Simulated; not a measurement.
# MnSb2O6, a composed functional: a self-consistent calculation at fixed positions

Program: an electronic-structure code (development build), plane waves with its own PAW datasets. The cell is strained, with displaced atoms. It was generated, and needn't be a real material.

## Input

Lengths are in Å, energies in eV and positions fractional. Keys for the starting density, mixing and convergence are left out.

```yaml
crystal:
  lattice:
    - [5.357547, 0.000401, 0.000477]
    - [-2.678421, 4.640312, 0.003362]
    - [0.000427, 0.003723, 4.798606]
  atoms:
    - { symbol: Mn, position: [0.983126, 0.965436, 0.980057] }
    - { symbol: Sb, position: [0.333262, 0.631303, 0.504486] }
    - { symbol: Sb, position: [0.664882, 0.341704, 0.503733] }
    - { symbol: O, position: [0.361112, 0.046526, 0.272275] }
    - { symbol: O, position: [0.98284, 0.35629, 0.230592] }
    - { symbol: O, position: [0.65886, 0.614464, 0.292798] }
    - { symbol: O, position: [0.989448, 0.661158, 0.73976] }
    - { symbol: O, position: [0.641627, 0.999054, 0.70429] }
    - { symbol: O, position: [0.335914, 0.358127, 0.754458] }
kpoints:
  mp_grid: { grid: [4, 4, 4], shift: [0.0, 0.0, 0.5] }
magnetization:
  spin_polarized: false
scf:
  occupations: { method: gaussian, width: 0.1888 }
  lower_state_search: "off"
hamiltonian:
  pseudopotentials: { kind: paw }
  xc: { exchange: r2scan, correlation: pbe }
basis:
  ecutwfc: 500
```

## Result

- Free energy: -20305.8177 eV per cell, -2256.2020 eV per atom (its zero depends on the PAW datasets)
- Energy extrapolated to zero smearing: -20305.7600 eV per cell
- Valence electrons: 81
- k-points at the start of the run: 32
- Spin: not polarised

Electrons near each atom are the smooth valence density's integral over a sphere (radii in Å: Mn 1.40, Sb 1.40, O 0.95). The spheres may overlap, only waves up to 11 Å⁻¹ are summed, and the values aren't ionic charges.

| Atom | Electrons |
|---|---|
| Mn 1 | 13.87 |
| Sb 2 | 13.35 |
| Sb 3 | 13.95 |
| O 4 | 5.67 |
| O 5 | 5.62 |
| O 6 | 5.88 |
| O 7 | 5.69 |
| O 8 | 5.72 |
| O 9 | 5.75 |

Long-wave Fourier components of the smooth valence density, as its integral over the cell times exp(-iG·r), in electrons:

| h k l | d, Å | Re | Im |
|---|---|---|---|
| 0 0 1 | 4.799 | -13.7 | 2.14 |
| 0 1 0 | 4.641 | -4.70 | -0.34 |
| 1 0 0 | 4.640 | -0.87 | 2.11 |
| 1 -1 0 | 4.640 | 2.64 | -3.17 |
| 0 1 1 | 3.338 | 17.8 | 3.79 |
| 1 0 1 | 3.337 | 23.1 | 0.90 |
| 1 -1 -1 | 3.337 | 19.5 | -2.71 |
| 1 -1 1 | 3.334 | 15.1 | 0.43 |
| 1 0 -1 | 3.334 | 21.4 | -1.87 |
| 0 1 -1 | 3.333 | 23.3 | -0.14 |
| 1 1 0 | 2.679 | 11.9 | 5.09 |
| 1 -2 0 | 2.679 | 11.6 | -5.86 |
| 2 -1 0 | 2.679 | 14.7 | -2.51 |
| 0 0 2 | 2.399 | 2.20 | 1.30 |

This state isn't known to be the ground state.
